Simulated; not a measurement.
# CdHgO2Cu, PBE +U: a self-consistent calculation at fixed positions

Program: an electronic-structure code (development build), plane waves with its own PAW datasets. The cell is a crystal's, with a point defect. It was generated, and needn't be a real material.

## Input

Lengths are in Å, energies in eV and positions fractional. Keys for the starting density, mixing and convergence are left out.

```yaml
crystal:
  lattice:
    - [3.080542, 1.816764, 0.002263]
    - [3.068774, -1.796538, -0.013559]
    - [0.145105, -0.026485, -6.12644]
  atoms:
    - { symbol: Cd, position: [0.990442, 0.998262, 0.005517] }
    - { symbol: Hg, position: [0.484536, 0.496111, 0.502023] }
    - { symbol: O, position: [0.321766, 0.333866, 0.202852] }
    - { symbol: O, position: [0.64375, 0.677005, 0.791467] }
    - { symbol: Cu, position: [0.682559, 0.901994, 0.308542], spin: 1.0 }
kpoints:
  mp_grid: { grid: [6, 6, 3], shift: [0.0, 0.0, 0.0] }
magnetization:
  spin_polarized: true
scf:
  occupations: { method: fermi_dirac }
  lower_state_search: "off"
hamiltonian:
  pseudopotentials: { kind: paw }
  xc: pbe
  hubbard:
    projectors: all-electron-ortho-atomic
    sites: [{ species: Cu, l: d, u: 1.81, j: 0.55 }]
basis:
  ecutwfc: 420
```

## Result

- Free energy: -29820.3637 eV per cell, -5964.0727 eV per atom (its zero depends on the PAW datasets)
- Energy extrapolated to zero smearing: -29820.3369 eV per cell
- Valence electrons: 71
- k-points at the start of the run: 56
- Spin: collinear, with every site's spin moment under 0.01 μB

Electrons near each atom are the smooth valence density's integral over a sphere (radii in Å: Cd 1.40, Hg 1.40, O 0.95, Cu 1.40). The spheres may overlap, only waves up to 11 Å⁻¹ are summed, and the values aren't ionic charges.

| Atom | Electrons |
|---|---|
| Cd 1 | 18.73 |
| Hg 2 | 19.01 |
| O 3 | 5.87 |
| O 4 | 5.53 |
| Cu 5 | 20.59 |

Eigenvalues of the Hubbard occupation matrices (spin up; spin down):

- Cu 5 3d: 0.91 0.98 0.99 0.99 0.99; 0.91 0.98 0.99 0.99 0.99

Long-wave Fourier components of the smooth valence density, as its integral over the cell times exp(-iG·r), in electrons:

| h k l | d, Å | Re | Im |
|---|---|---|---|
| 0 0 1 | 6.126 | -2.96 | -16.7 |
| 1 0 0 | 3.124 | -9.91 | 12.6 |
| 0 1 0 | 3.106 | 8.75 | 8.56 |
| 1 1 0 | 3.074 | 9.09 | 9.61 |
| 0 0 2 | 3.063 | 7.74 | 8.38 |
| 0 1 1 | 2.793 | 19.6 | -13.7 |
| 1 0 1 | 2.789 | 30.4 | 1.02 |
| 1 0 -1 | 2.777 | 20.0 | -7.01 |
| 1 1 1 | 2.776 | 18.0 | 8.38 |
| 0 1 -1 | 2.748 | 18.5 | 8.43 |
| 1 1 -1 | 2.720 | -9.10 | -14.2 |
| 0 1 2 | 2.204 | -11.2 | 0.84 |
| 1 1 2 | 2.198 | 29.0 | -10.1 |
| 1 0 2 | 2.193 | -2.37 | -12.4 |

This state isn't known to be the ground state.
